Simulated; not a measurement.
# IO8S2Au, r2SCAN: a self-consistent calculation at fixed positions

Program: an electronic-structure code (development build), plane waves with its own PAW datasets. The cell is a known structure type with other elements put in, at an estimated volume. It was generated, and needn't be a real material.

## Input

Lengths are in Å, energies in eV and positions fractional. Keys for the starting density, mixing and convergence are left out.

```yaml
crystal:
  lattice:
    - [4.194272, 0.0, 0.0]
    - [1.396612, 4.72395, 0.0]
    - [0.23963, 2.09371, 8.546221]
  atoms:
    - { symbol: I, position: [0.0, 0.5, 0.0] }
    - { symbol: O, position: [0.3162, 0.9632, 0.8587] }
    - { symbol: O, position: [0.6838, 0.0368, 0.1413] }
    - { symbol: O, position: [0.2174, 0.2384, 0.5861] }
    - { symbol: O, position: [0.7826, 0.7616, 0.4139] }
    - { symbol: O, position: [0.5269, 0.3747, 0.7554] }
    - { symbol: O, position: [0.4731, 0.6253, 0.2446] }
    - { symbol: S, position: [0.45, 0.1259, 0.7308] }
    - { symbol: S, position: [0.55, 0.8741, 0.2692] }
    - { symbol: O, position: [0.2464, 0.0916, 0.3104] }
    - { symbol: O, position: [0.7536, 0.9084, 0.6896] }
    - { symbol: Au, position: [0.0, 0.0, 0.5] }
kpoints:
  mp_grid: { grid: [5, 4, 2], shift: [0.5, 0.5, 0.0] }
magnetization:
  spin_polarized: false
scf:
  occupations: { method: fermi_dirac }
  lower_state_search: "off"
hamiltonian:
  pseudopotentials: { kind: paw }
  xc: r2scan
basis:
  ecutwfc: 500
```

## Result

- Free energy: -27039.5590 eV per cell, -2253.2966 eV per atom (its zero depends on the PAW datasets)
- Energy extrapolated to zero smearing: -27039.4186 eV per cell
- Valence electrons: 96
- k-points at the start of the run: 20
- Spin: not polarised

Electrons near each atom are the smooth valence density's integral over a sphere (radii in Å: I 1.40, O 0.95, S 1.32, Au 1.40). The spheres may overlap, only waves up to 11 Å⁻¹ are summed, and the values aren't ionic charges.

| Atom | Electrons |
|---|---|
| I 1 | 14.73 |
| O 2 | 5.98 |
| O 3 | 5.98 |
| O 4 | 5.95 |
| O 5 | 5.95 |
| O 6 | 5.98 |
| O 7 | 5.98 |
| S 8 | 10.42 |
| S 9 | 10.42 |
| O 10 | 5.96 |
| O 11 | 5.96 |
| Au 12 | 18.27 |

Long-wave Fourier components of the smooth valence density, as its integral over the cell times exp(-iG·r), in electrons:

| h k l | d, Å | Re | Im |
|---|---|---|---|
| 0 0 1 | 8.546 | -9.67 | 0.00 |
| 0 1 0 | 4.588 | 19.5 | 0.00 |
| 0 1 1 | 4.515 | -15.1 | 0.00 |
| 0 0 2 | 4.273 | 5.06 | 0.00 |
| 1 0 0 | 4.019 | 7.94 | 0.00 |
| 1 0 -1 | 3.698 | -8.76 | 0.00 |
| 0 1 -1 | 3.693 | -32.9 | 0.00 |
| 0 1 2 | 3.581 | -10.4 | 0.00 |
| 1 0 1 | 3.578 | -2.75 | 0.00 |
| 1 1 0 | 3.570 | -11.7 | 0.00 |
| 1 1 1 | 3.481 | -21.5 | 0.00 |
| 1 1 -1 | 3.134 | -7.10 | 0.00 |
| 1 0 -2 | 2.992 | 29.8 | 0.00 |
| 1 1 2 | 2.963 | 9.45 | 0.00 |

This state isn't known to be the ground state.
